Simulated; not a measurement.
# Sn2S6Li4, r2SCAN: a self-consistent calculation at fixed positions

Program: an electronic-structure code (development build), plane waves with its own PAW datasets. The cell is a known structure type with other elements put in, then strained and with its atoms displaced. It was generated, and needn't be a real material.

## Input

Lengths are in Å, energies in eV and positions fractional. Keys for the starting density, mixing and convergence are left out.

```yaml
crystal:
  lattice:
    - [-0.000502, 6.769517, 0.000141]
    - [5.879434, -3.385194, -0.00025]
    - [3.753234, -0.000408, -6.25516]
  atoms:
    - { symbol: Sn, position: [0.127559, 0.478101, 0.870542] }
    - { symbol: Sn, position: [0.362415, 0.472009, 0.366516] }
    - { symbol: S, position: [0.175826, 0.174357, 0.749023] }
    - { symbol: S, position: [0.006547, 0.196959, 0.220202] }
    - { symbol: S, position: [0.500546, 0.839666, 0.753419] }
    - { symbol: S, position: [0.306004, 0.855384, 0.156748] }
    - { symbol: S, position: [0.823527, 0.541679, 0.766795] }
    - { symbol: S, position: [0.739148, 0.55553, 0.215124] }
    - { symbol: Li, position: [0.511308, 0.170087, 0.819035] }
    - { symbol: Li, position: [0.631899, 0.063371, 0.344058] }
    - { symbol: Li, position: [0.73474, 0.672052, 0.91815] }
    - { symbol: Li, position: [0.968143, 0.716557, 0.403559] }
kpoints:
  mp_grid: { grid: [3, 4, 3], shift: [0.5, 0.0, 0.5] }
magnetization:
  spin_polarized: false
scf:
  occupations: { method: fermi_dirac, width: 0.0814 }
  lower_state_search: "off"
hamiltonian:
  pseudopotentials: { kind: paw }
  xc: r2scan
basis:
  ecutwfc: 500
```

## Result

- Free energy: -18341.9627 eV per cell, -1528.4969 eV per atom (its zero depends on the PAW datasets)
- Energy extrapolated to zero smearing: -18341.9627 eV per cell
- Valence electrons: 76
- k-points at the start of the run: 19
- Spin: not polarised

Electrons near each atom are the smooth valence density's integral over a sphere (radii in Å: Sn 1.40, S 1.32, Li 1.40). The spheres may overlap, only waves up to 11 Å⁻¹ are summed, and the values aren't ionic charges.

| Atom | Electrons |
|---|---|
| Sn 1 | 12.51 |
| Sn 2 | 12.13 |
| S 3 | 5.28 |
| S 4 | 5.49 |
| S 5 | 5.45 |
| S 6 | 5.28 |
| S 7 | 5.53 |
| S 8 | 5.39 |
| Li 9 | 3.28 |
| Li 10 | 2.74 |
| Li 11 | 3.90 |
| Li 12 | 2.99 |

Long-wave Fourier components of the smooth valence density, as its integral over the cell times exp(-iG·r), in electrons:

| h k l | d, Å | Re | Im |
|---|---|---|---|
| 0 0 1 | 6.255 | 5.52 | 0.80 |
| 1 -1 0 | 5.620 | 1.07 | 9.95 |
| 1 0 0 | 5.620 | 0.82 | -11.9 |
| 0 1 1 | 5.566 | -0.77 | 1.29 |
| 0 1 0 | 5.041 | -20.0 | -0.04 |
| 1 -1 -1 | 4.945 | -9.35 | 7.83 |
| 1 0 1 | 4.944 | 8.24 | 5.21 |
| 1 -1 1 | 3.688 | -7.73 | -6.73 |
| 1 0 -1 | 3.688 | 6.06 | -4.50 |
| 0 1 2 | 3.620 | 3.46 | -15.2 |
| 1 -2 -1 | 3.391 | 5.62 | -23.6 |
| 1 1 1 | 3.391 | -5.35 | -23.3 |
| 2 -1 0 | 3.385 | 14.2 | -0.27 |
| 0 1 -1 | 3.202 | -1.35 | 1.44 |

This state isn't known to be the ground state.
